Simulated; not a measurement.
# GePt2Se4Cd, r2SCAN: a self-consistent calculation at fixed positions

Program: an electronic-structure code (development build), plane waves with its own PAW datasets. The cell is a known structure type with other elements put in, at an estimated volume. It was generated, and needn't be a real material.

## Input

Lengths are in Å, energies in eV and positions fractional. Keys for the starting density, mixing and convergence are left out.

```yaml
crystal:
  lattice:
    - [0.0, 5.765868, 0.0]
    - [5.765868, 0.0, 0.0]
    - [2.882934, 2.882934, -5.543637]
  atoms:
    - { symbol: Ge, position: [0.5, 0.5, 0.0] }
    - { symbol: Pt, position: [0.25, 0.75, 0.5] }
    - { symbol: Pt, position: [0.75, 0.25, 0.5] }
    - { symbol: Se, position: [0.4042, 0.4042, 0.7326] }
    - { symbol: Se, position: [0.5958, 0.1368, 0.2674] }
    - { symbol: Se, position: [0.8632, 0.8632, 0.7326] }
    - { symbol: Se, position: [0.1368, 0.5958, 0.2674] }
    - { symbol: Cd, position: [0.0, 0.0, 0.0] }
kpoints:
  mp_grid: { grid: [4, 4, 3], shift: [0.0, 0.0, 0.0] }
magnetization:
  spin_polarized: false
scf:
  occupations: { method: tetrahedron }
  lower_state_search: "off"
hamiltonian:
  pseudopotentials: { kind: paw }
  xc: r2scan
basis:
  ecutwfc: 500
```

## Result

- Free energy: -59558.0794 eV per cell, -7444.7599 eV per atom (its zero depends on the PAW datasets)
- Valence electrons: 134
- k-points at the start of the run: 17
- Spin: not polarised

Electrons near each atom are the smooth valence density's integral over a sphere (radii in Å: Ge 1.40, Pt 1.40, Se 1.40, Cd 1.40). The spheres may overlap, only waves up to 11 Å⁻¹ are summed, and the values aren't ionic charges.

| Atom | Electrons |
|---|---|
| Ge 1 | 13.12 |
| Pt 2 | 17.17 |
| Pt 3 | 17.17 |
| Se 4 | 15.29 |
| Se 5 | 15.29 |
| Se 6 | 15.29 |
| Se 7 | 15.29 |
| Cd 8 | 18.74 |

Long-wave Fourier components of the smooth valence density, as its integral over the cell times exp(-iG·r), in electrons:

| h k l | d, Å | Re | Im |
|---|---|---|---|
| 0 0 1 | 5.544 | -7.23 | 0.00 |
| 0 1 0 | 5.115 | 0.44 | 0.00 |
| 0 1 1 | 5.115 | 0.44 | 0.00 |
| 1 0 0 | 5.115 | 0.44 | 0.00 |
| 1 0 1 | 5.115 | 0.44 | 0.00 |
| 1 1 1 | 4.077 | 0.54 | 0.00 |
| 1 -1 0 | 4.077 | 0.53 | 0.00 |
| 1 1 0 | 3.284 | 47.7 | 44.8 |
| 1 1 2 | 3.284 | 47.7 | -44.8 |
| 1 -1 1 | 3.284 | 47.7 | 44.8 |
| 1 -1 -1 | 3.284 | 47.7 | -44.8 |
| 0 1 2 | 3.111 | 8.67 | 0.00 |
| 0 1 -1 | 3.111 | 8.67 | 0.00 |
| 1 0 2 | 3.111 | 8.67 | 0.00 |

This state isn't known to be the ground state.
